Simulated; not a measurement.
# Dy2As4Cu2, PBE: a self-consistent calculation at fixed positions

Program: an electronic-structure code (development build), plane waves with its own PAW datasets. The cell is strained, with displaced atoms. It was generated, and needn't be a real material.

## Input

Lengths are in Å, energies in eV and positions fractional. Keys for the starting density, mixing and convergence are left out.

```yaml
crystal:
  lattice:
    - [3.866079, -0.013868, 0.003624]
    - [-0.013868, 3.788615, -0.043367]
    - [0.009188, -0.109948, 9.511909]
  atoms:
    - { symbol: Dy, position: [0.282955, 0.169148, 0.229619] }
    - { symbol: Dy, position: [0.794359, 0.75042, 0.74357] }
    - { symbol: As, position: [0.790786, 0.270305, 0.991673] }
    - { symbol: As, position: [0.281852, 0.743797, 0.037782] }
    - { symbol: As, position: [0.723949, 0.789236, 0.322757] }
    - { symbol: As, position: [0.298025, 0.270323, 0.65101] }
    - { symbol: Cu, position: [0.778856, 0.243837, 0.500433] }
    - { symbol: Cu, position: [0.27956, 0.749403, 0.510111] }
kpoints:
  mp_grid: { grid: [5, 5, 2], shift: [0.5, 0.0, 0.0] }
magnetization:
  spin_polarized: true
scf:
  occupations: { method: fermi_dirac }
hamiltonian:
  pseudopotentials: { kind: paw }
  xc: pbe
basis:
  ecutwfc: 420
```

## Result

- Free energy: -53889.3027 eV per cell, -6736.1628 eV per atom (its zero depends on the PAW datasets)
- Energy extrapolated to zero smearing: -53889.1443 eV per cell
- Valence electrons: 138
- k-points at the start of the run: 26
- Spin: collinear
- Total spin moment of the cell: about -0.1 μB

Electrons near each atom are the smooth valence density's integral over a sphere (radii in Å: Dy 1.40, As 1.40, Cu 1.40). The spheres may overlap, only waves up to 11 Å⁻¹ are summed, and the values aren't ionic charges. The spin moments are the program's own, from other spheres that don't overlap.

| Atom | Electrons | Spin moment, μB |
|---|---|---|
| Dy 1 | 18.26 | -4.70 |
| Dy 2 | 17.93 | 4.68 |
| As 3 | 14.08 | 0.01 |
| As 4 | 14.24 | 0.00 |
| As 5 | 14.44 | 0.00 |
| As 6 | 14.56 | 0.00 |
| Cu 7 | 18.89 | 0.00 |
| Cu 8 | 18.94 | 0.00 |

Long-wave Fourier components of the smooth valence density, as its integral over the cell times exp(-iG·r), in electrons:

| h k l | d, Å | Re | Im |
|---|---|---|---|
| 0 0 1 | 9.510 | -21.6 | -2.49 |
| 0 0 2 | 4.755 | 13.8 | -14.0 |
| 1 0 0 | 3.866 | -3.79 | -0.07 |
| 0 1 0 | 3.788 | 7.17 | 1.65 |
| 1 0 1 | 3.584 | -7.92 | 5.31 |
| 1 0 -1 | 3.579 | 13.8 | -7.10 |
| 0 1 -1 | 3.547 | 3.33 | 9.71 |
| 0 1 1 | 3.491 | -6.97 | -11.0 |
| 0 0 3 | 3.170 | 5.44 | 2.11 |
| 1 0 2 | 3.002 | -24.7 | 1.32 |
| 1 0 -2 | 2.997 | 28.1 | -5.48 |
| 0 1 -2 | 2.997 | 3.37 | -7.38 |
| 0 1 2 | 2.930 | -19.4 | -4.03 |
| 1 -1 0 | 2.715 | -7.81 | 0.39 |

This state isn't known to be the ground state. An open f shell has many self-consistent states, and a run often ends in a higher one.
